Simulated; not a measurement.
# S6B2In2, CAM-B3LYP: a self-consistent calculation at fixed positions

Program: an electronic-structure code (development build), plane waves with its own PAW datasets. The cell is a known structure type with other elements put in, at an estimated volume. It was generated, and needn't be a real material.

## Input

Lengths are in Å, energies in eV and positions fractional. Keys for the starting density, mixing and convergence are left out.

```yaml
crystal:
  lattice:
    - [-2.707994, 0.0, 6.11671]
    - [5.866493, 0.0, 0.0]
    - [1.579249, 5.760222, 3.058355]
  atoms:
    - { symbol: S, position: [0.07831, 0.09689, 0.86722] }
    - { symbol: S, position: [0.94553, 0.46411, 0.13278] }
    - { symbol: B, position: [0.7241, 0.8051, 0.0478] }
    - { symbol: B, position: [0.7719, 0.3529, 0.9522] }
    - { symbol: S, position: [0.51661, 0.96001, 0.10538] }
    - { symbol: S, position: [0.62199, 0.56539, 0.89462] }
    - { symbol: S, position: [0.69343, 0.57983, 0.33474] }
    - { symbol: S, position: [0.02817, 0.41457, 0.66526] }
    - { symbol: In, position: [0.11348, 0.0855, 0.35108] }
    - { symbol: In, position: [0.46456, 0.93658, 0.64892] }
kpoints:
  mp_grid: { grid: [2, 2, 2], shift: [0, 0, 0] }
magnetization:
  spin_polarized: false
scf:
  occupations: { method: fermi_dirac }
hamiltonian:
  pseudopotentials: { kind: paw }
  xc: cam_b3lyp
basis:
  ecutwfc: 420
```

## Result

The hybrid ran on the mesh above. Its free energy and density were then corrected to a 4×4×3 mesh, by adding the change that a BLYP run showed between the two meshes.

- Free energy: -16992.2227 eV per cell, -1699.2223 eV per atom (its zero depends on the PAW datasets)
- Valence electrons: 68
- k-points at the start of the run: 6
- Spin: not polarised

Electrons near each atom are the smooth valence density's integral over a sphere (radii in Å: S 1.32, B 1.15, In 1.40). The spheres may overlap, only waves up to 11 Å⁻¹ are summed, and the values aren't ionic charges.

| Atom | Electrons |
|---|---|
| S 1 | 5.37 |
| S 2 | 5.37 |
| B 3 | 3.11 |
| B 4 | 3.11 |
| S 5 | 5.55 |
| S 6 | 5.55 |
| S 7 | 5.37 |
| S 8 | 5.37 |
| In 9 | 11.25 |
| In 10 | 11.25 |

Long-wave Fourier components of the smooth valence density, as its integral over the cell times exp(-iG·r), in electrons:

| h k l | d, Å | Re | Im |
|---|---|---|---|
| 0 0 1 | 5.760 | 0.79 | 0.00 |
| 1 0 0 | 5.402 | 0.94 | 1.83 |
| 1 0 1 | 5.402 | 0.94 | 1.83 |
| 0 1 0 | 4.863 | 9.62 | -1.69 |
| 0 1 1 | 4.863 | -9.62 | 1.69 |
| 1 -1 1 | 3.865 | -5.11 | -10.4 |
| 1 -1 -1 | 3.865 | 5.10 | 10.4 |
| 1 0 2 | 3.252 | -1.09 | 14.7 |
| 1 0 -1 | 3.252 | -1.09 | 14.6 |
| 2 -1 0 | 3.165 | 13.1 | -1.99 |
| 2 -1 1 | 3.165 | -13.1 | 1.99 |
| 0 1 2 | 3.123 | 4.15 | -0.37 |
| 0 1 -1 | 3.123 | -4.15 | 0.37 |
| 2 0 1 | 3.058 | -8.35 | 7.34 |

This state isn't known to be the ground state.
